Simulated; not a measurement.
# GeMnF6, r2SCAN: a self-consistent calculation at fixed positions

Program: an electronic-structure code (development build), plane waves with its own PAW datasets. The cell is a known structure type with other elements put in, at an estimated volume. It was generated, and needn't be a real material.

## Input

Lengths are in Å, energies in eV and positions fractional. Keys for the starting density, mixing and convergence are left out.

```yaml
crystal:
  lattice:
    - [2.612932, 4.525723, 0.0]
    - [-2.612932, 4.525723, 0.0]
    - [0.0, -3.017149, 4.551621]
  atoms:
    - { symbol: Ge, position: [0.0, 0.0, 0.0] }
    - { symbol: Mn, position: [0.5, 0.5, 0.5] }
    - { symbol: F, position: [0.421, 0.809, 0.249] }
    - { symbol: F, position: [0.019, 0.421, 0.249] }
    - { symbol: F, position: [0.809, 0.019, 0.249] }
    - { symbol: F, position: [0.579, 0.191, 0.751] }
    - { symbol: F, position: [0.981, 0.579, 0.751] }
    - { symbol: F, position: [0.191, 0.981, 0.751] }
kpoints:
  mp_grid: { grid: [4, 4, 4], shift: [0.0, 0.0, 0.0] }
magnetization:
  spin_polarized: false
scf:
  occupations: { method: methfessel_paxton, width: 0.1671 }
  lower_state_search: "off"
hamiltonian:
  pseudopotentials: { kind: paw }
  xc: r2scan
basis:
  ecutwfc: 500
```

## Result

- Free energy: -13062.2566 eV per cell, -1632.7821 eV per atom (its zero depends on the PAW datasets)
- Energy extrapolated to zero smearing: -13062.2505 eV per cell
- Valence electrons: 71
- k-points at the start of the run: 14
- Spin: not polarised

Electrons near each atom are the smooth valence density's integral over a sphere (radii in Å: Ge 1.40, Mn 1.40, F 0.96). The spheres may overlap, only waves up to 11 Å⁻¹ are summed, and the values aren't ionic charges.

| Atom | Electrons |
|---|---|
| Ge 1 | 13.18 |
| Mn 2 | 13.48 |
| F 3 | 6.66 |
| F 4 | 6.66 |
| F 5 | 6.66 |
| F 6 | 6.66 |
| F 7 | 6.66 |
| F 8 | 6.66 |

Long-wave Fourier components of the smooth valence density, as its integral over the cell times exp(-iG·r), in electrons:

| h k l | d, Å | Re | Im |
|---|---|---|---|
| 0 0 1 | 4.552 | -0.81 | 0.00 |
| 1 0 0 | 4.296 | 4.92 | 0.00 |
| 0 1 0 | 4.296 | 4.92 | 0.00 |
| 1 1 -1 | 4.296 | 4.92 | 0.00 |
| 1 0 -1 | 3.772 | 17.7 | 0.00 |
| 0 1 -1 | 3.772 | 17.7 | 0.00 |
| 1 1 0 | 3.772 | 17.7 | 0.00 |
| 0 1 1 | 2.725 | 22.1 | 0.00 |
| 1 0 1 | 2.725 | 22.1 | 0.00 |
| 1 1 -2 | 2.725 | 22.1 | 0.00 |
| 2 1 -1 | 2.613 | 4.75 | 0.00 |
| 1 2 -1 | 2.613 | 4.75 | 0.00 |
| 1 -1 0 | 2.613 | 4.75 | 0.00 |
| 0 1 -2 | 2.338 | -5.13 | 0.00 |

This state isn't known to be the ground state.
